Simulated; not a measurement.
# Ho2Ta2O8, r2SCAN: a self-consistent calculation at fixed positions

Program: an electronic-structure code (development build), plane waves with its own PAW datasets. The cell matches entry 7707608 of the Crystallography Open Database, at 0.981 times its volume per atom.

## Input

Lengths are in Å, energies in eV and positions fractional. Keys for the starting density, mixing and convergence are left out.

```yaml
crystal:
  lattice:
    - [5.081017, 0.0, 0.0]
    - [0.0, 5.419745, 0.0]
    - [-0.593569, 0.0, 5.233731]
  atoms:
    - { symbol: Ho, position: [0.5, 0.73345, 0.25] }
    - { symbol: Ho, position: [0.5, 0.26655, 0.75] }
    - { symbol: Ta, position: [0.0, 0.1945, 0.25] }
    - { symbol: Ta, position: [0.0, 0.8055, 0.75] }
    - { symbol: O, position: [0.2491, 0.4171, 0.3987] }
    - { symbol: O, position: [0.7509, 0.4171, 0.1013] }
    - { symbol: O, position: [0.7509, 0.5829, 0.6013] }
    - { symbol: O, position: [0.2491, 0.5829, 0.8987] }
    - { symbol: O, position: [0.2316, 0.0617, 0.0041] }
    - { symbol: O, position: [0.7684, 0.0617, 0.4959] }
    - { symbol: O, position: [0.7684, 0.9383, 0.9959] }
    - { symbol: O, position: [0.2316, 0.9383, 0.5041] }
kpoints:
  mp_grid: { grid: [4, 4, 4], shift: [0.5, 0.5, 0.5] }
magnetization:
  spin_polarized: false
scf:
  occupations: { method: fermi_dirac, width: 0.07 }
  lower_state_search: standard
hamiltonian:
  pseudopotentials: { kind: paw }
  xc: r2scan
basis:
  ecutwfc: 500
```

## Result

- Free energy: -47112.8264 eV per cell, -3926.0689 eV per atom (its zero depends on the PAW datasets)
- Energy extrapolated to zero smearing: -47112.5769 eV per cell
- Valence electrons: 116
- k-points at the start of the run: 16
- Spin: not polarised

Electrons near each atom are the smooth valence density's integral over a sphere (radii in Å: Ho 1.40, Ta 1.40, O 0.95). The spheres may overlap, only waves up to 11 Å⁻¹ are summed, and the values aren't ionic charges.

| Atom | Electrons |
|---|---|
| Ho 1 | 18.92 |
| Ho 2 | 18.92 |
| Ta 3 | 12.04 |
| Ta 4 | 12.04 |
| O 5 | 5.84 |
| O 6 | 5.84 |
| O 7 | 5.84 |
| O 8 | 5.84 |
| O 9 | 5.83 |
| O 10 | 5.83 |
| O 11 | 5.83 |
| O 12 | 5.83 |

Long-wave Fourier components of the smooth valence density, as its integral over the cell times exp(-iG·r), in electrons:

| h k l | d, Å | Re | Im |
|---|---|---|---|
| 0 1 0 | 5.420 | 4.39 | 0.00 |
| 1 0 0 | 5.049 | -12.8 | 0.00 |
| 0 1 1 | 3.765 | 9.31 | 0.00 |
| 0 1 -1 | 3.765 | -9.31 | 0.00 |
| 1 1 0 | 3.694 | 10.5 | 0.00 |
| 1 -1 0 | 3.694 | 10.5 | 0.00 |
| 1 1 -1 | 3.143 | 40.9 | 0.00 |
| 1 -1 -1 | 3.143 | -40.9 | 0.00 |
| 1 1 1 | 2.907 | -37.5 | 0.00 |
| 1 -1 1 | 2.907 | 37.5 | 0.00 |
| 0 2 0 | 2.710 | -12.6 | 0.00 |
| 0 0 2 | 2.617 | -14.0 | 0.00 |
| 2 0 0 | 2.524 | 2.40 | 0.00 |
| 1 0 -2 | 2.438 | 0.80 | 0.00 |

This state isn't known to be the ground state.
